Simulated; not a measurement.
# NPbCa3, PBE: a self-consistent calculation at fixed positions

Program: an electronic-structure code (development build), plane waves with its own PAW datasets. The cell is a known structure type with other elements put in, at an estimated volume. It was generated, and needn't be a real material.

## Input

Lengths are in Å, energies in eV and positions fractional. Keys for the starting density, mixing and convergence are left out.

```yaml
crystal:
  lattice:
    - [4.817011, 0.0, 0.0]
    - [0.0, 4.817011, 0.0]
    - [0.0, 0.0, 4.817011]
  atoms:
    - { symbol: "N", position: [0.5, 0.5, 0.5] }
    - { symbol: Pb, position: [0.0, 0.0, 0.0] }
    - { symbol: Ca, position: [0.0, 0.5, 0.5] }
    - { symbol: Ca, position: [0.5, 0.0, 0.5] }
    - { symbol: Ca, position: [0.5, 0.5, 0.0] }
kpoints:
  mp_grid: { grid: [4, 4, 4], shift: [0.5, 0.5, 0.5] }
magnetization:
  spin_polarized: false
scf:
  occupations: { method: gaussian, width: 0.1153 }
  lower_state_search: "off"
hamiltonian:
  pseudopotentials: { kind: paw }
  xc: pbe
basis:
  ecutwfc: 420
```

## Result

- Free energy: -17744.6160 eV per cell, -3548.9232 eV per atom (its zero depends on the PAW datasets)
- Energy extrapolated to zero smearing: -17744.5919 eV per cell
- Valence electrons: 49
- k-points at the start of the run: 4
- Spin: not polarised

Electrons near each atom are the smooth valence density's integral over a sphere (radii in Å: N 1.02, Pb 1.40, Ca 1.40). The spheres may overlap, only waves up to 11 Å⁻¹ are summed, and the values aren't ionic charges.

| Atom | Electrons |
|---|---|
| N 1 | 4.76 |
| Pb 2 | 12.19 |
| Ca 3 | 8.59 |
| Ca 4 | 8.59 |
| Ca 5 | 8.59 |

Long-wave Fourier components of the smooth valence density, as its integral over the cell times exp(-iG·r), in electrons:

| h k l | d, Å | Re | Im |
|---|---|---|---|
| 0 0 1 | 4.817 | -1.38 | 0.00 |
| 0 1 0 | 4.817 | -1.38 | 0.00 |
| 1 0 0 | 4.817 | -1.38 | 0.00 |
| 0 1 1 | 3.406 | 6.24 | 0.00 |
| 0 1 -1 | 3.406 | 6.24 | 0.00 |
| 1 0 1 | 3.406 | 6.24 | 0.00 |
| 1 0 -1 | 3.406 | 6.24 | 0.00 |
| 1 1 0 | 3.406 | 6.24 | 0.00 |
| 1 -1 0 | 3.406 | 6.24 | 0.00 |
| 1 1 1 | 2.781 | 19.4 | 0.00 |
| 1 1 -1 | 2.781 | 19.4 | 0.00 |
| 1 -1 1 | 2.781 | 19.4 | 0.00 |
| 1 -1 -1 | 2.781 | 19.4 | 0.00 |
| 0 0 2 | 2.409 | 22.1 | 0.00 |

This state isn't known to be the ground state.
